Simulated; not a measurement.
# Se2In2, a composed functional: a self-consistent calculation at fixed positions

Program: an electronic-structure code (development build), plane waves with its own PAW datasets. The cell matches entry 2106552 of the Crystallography Open Database, at 1.000 times its volume per atom.

## Input

Lengths are in Å, energies in eV and positions fractional. Keys for the starting density, mixing and convergence are left out.

```yaml
crystal:
  lattice:
    - [2.000352, 3.46471, 0.0]
    - [-2.000352, 3.46471, 0.0]
    - [0.0, -2.309807, 8.441487]
  atoms:
    - { symbol: Se, position: [0.6165, 0.6165, 0.8495] }
    - { symbol: Se, position: [0.8281, 0.8281, 0.4843] }
    - { symbol: In, position: [0.0, 0.0, 0.0] }
    - { symbol: In, position: [0.1114, 0.1114, 0.3342] }
kpoints:
  mp_grid: { grid: [5, 5, 2], shift: [0.0, 0.0, 0.0] }
magnetization:
  spin_polarized: false
scf:
  occupations: { method: gaussian, width: 0.2241 }
  lower_state_search: "off"
hamiltonian:
  pseudopotentials: { kind: paw }
  xc: { exchange: b88, correlation: none }
basis:
  ecutwfc: 420
```

## Result

- Free energy: -21962.9993 eV per cell, -5490.7498 eV per atom (its zero depends on the PAW datasets)
- Energy extrapolated to zero smearing: -21962.9983 eV per cell
- Valence electrons: 58
- k-points at the start of the run: 18
- Spin: not polarised

Electrons near each atom are the smooth valence density's integral over a sphere (radii in Å: Se 1.40, In 1.40). The spheres may overlap, only waves up to 11 Å⁻¹ are summed, and the values aren't ionic charges.

| Atom | Electrons |
|---|---|
| Se 1 | 15.02 |
| Se 2 | 15.02 |
| In 3 | 11.52 |
| In 4 | 11.52 |

Long-wave Fourier components of the smooth valence density, as its integral over the cell times exp(-iG·r), in electrons:

| h k l | d, Å | Re | Im |
|---|---|---|---|
| 0 0 1 | 8.441 | -0.32 | 0.52 |
| 0 0 2 | 4.221 | 13.4 | 23.1 |
| 0 1 0 | 3.433 | 11.6 | 13.0 |
| 1 0 0 | 3.433 | 11.6 | 13.0 |
| 1 1 -1 | 3.433 | 11.6 | -13.0 |
| 0 1 -1 | 3.342 | 4.39 | 10.1 |
| 1 0 -1 | 3.342 | 4.39 | 10.1 |
| 1 1 0 | 3.342 | 4.39 | -10.1 |
| 0 1 1 | 3.039 | -14.5 | -15.1 |
| 1 0 1 | 3.039 | -14.5 | -15.1 |
| 1 1 -2 | 3.039 | -14.5 | 15.1 |
| 0 1 -2 | 2.860 | 16.3 | 11.0 |
| 1 0 -2 | 2.860 | 16.3 | 11.0 |
| 1 1 1 | 2.860 | 16.3 | -11.0 |

This state isn't known to be the ground state.
